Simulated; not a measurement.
# O4VLa2, LDA with spin-orbit coupling: a self-consistent calculation at fixed positions

Program: an electronic-structure code (development build), plane waves with its own PAW datasets. The cell is a known structure type with other elements put in, at an estimated volume. It was generated, and needn't be a real material.

## Input

Lengths are in Å, energies in eV and positions fractional. Keys for the starting density, mixing and convergence are left out.

```yaml
crystal:
  lattice:
    - [-2.68969967, 2.71175904, 0.0]
    - [2.68969967, 0.0, 6.60267435]
    - [2.68969967, 2.71175904, 0.0]
  atoms:
    - { symbol: O, position: [0.0, 0.0, 0.5] }
    - { symbol: O, position: [0.5, 0.0, 0.0] }
    - { symbol: O, position: [0.182, 0.364, 0.818] }
    - { symbol: O, position: [0.818, 0.636, 0.182] }
    - { symbol: V, position: [0.0, 0.0, 0.0], spin: 2, spin_axis: [0.21071, 0.69555, 0.68689] }
    - { symbol: La, position: [0.362, 0.724, 0.638] }
    - { symbol: La, position: [0.638, 0.276, 0.362] }
kpoints:
  mp_grid: { grid: [5, 3, 5], shift: [0.5, 0.0, 0.5] }
magnetization:
  noncollinear: true
  spin_orbit: true
scf:
  occupations: { method: fermi_dirac, width: 0.0755 }
hamiltonian:
  pseudopotentials: { kind: paw_fr }
  xc: lda
basis:
  ecutwfc: 420
```

## Result

- Free energy: -17254.6466 eV per cell, -2464.9495 eV per atom (its zero depends on the PAW datasets)
- Energy extrapolated to zero smearing: -17254.6178 eV per cell
- Valence electrons: 59
- k-points at the start of the run: 38
- Spin: spinor wavefunctions
- Total spin moment of the cell: about (0.2, 0.6, 0.6) μB

Electrons near each atom are the smooth valence density's integral over a sphere (radii in Å: O 0.95, V 1.40, La 1.40). The spheres may overlap, only waves up to 11 Å⁻¹ are summed, and the values aren't ionic charges. The spin moments are the program's own, under a smooth weight round each atom that overlaps its neighbours', so an atom can show some of a neighbour's spin and they needn't add up to the total.

| Atom | Electrons | Spin moment (x, y, z), μB |
|---|---|---|
| O 1 | 5.76 | 0.02, 0.07, 0.07 |
| O 2 | 5.76 | 0.02, 0.07, 0.07 |
| O 3 | 5.56 | 0.00, 0.01, 0.01 |
| O 4 | 5.56 | 0.00, 0.01, 0.01 |
| V 5 | 13.27 | 0.12, 0.40, 0.39 |
| La 6 | 8.23 | 0.01, 0.02, 0.02 |
| La 7 | 8.23 | 0.01, 0.02, 0.02 |

Long-wave Fourier components of the smooth valence density, as its integral over the cell times exp(-iG·r), in electrons:

| h k l | d, Å | Re | Im |
|---|---|---|---|
| 0 1 0 | 6.603 | 12.7 | 0.00 |
| 0 0 1 | 3.669 | 6.60 | 0.00 |
| 0 1 1 | 3.669 | 6.60 | 0.00 |
| 1 0 0 | 3.669 | 6.60 | 0.00 |
| 1 -1 0 | 3.669 | 6.60 | 0.00 |
| 0 2 0 | 3.301 | 8.16 | 0.00 |
| 0 1 -1 | 2.885 | 6.19 | 0.00 |
| 0 2 1 | 2.885 | 6.19 | 0.00 |
| 1 1 0 | 2.885 | 6.19 | 0.00 |
| 1 -2 0 | 2.885 | 6.19 | 0.00 |
| 1 0 1 | 2.712 | 14.5 | 0.00 |
| 1 -1 -1 | 2.690 | 14.3 | 0.00 |
| 1 1 1 | 2.508 | -6.65 | 0.00 |
| 1 -1 1 | 2.508 | -6.65 | 0.00 |

This state isn't known to be the ground state.
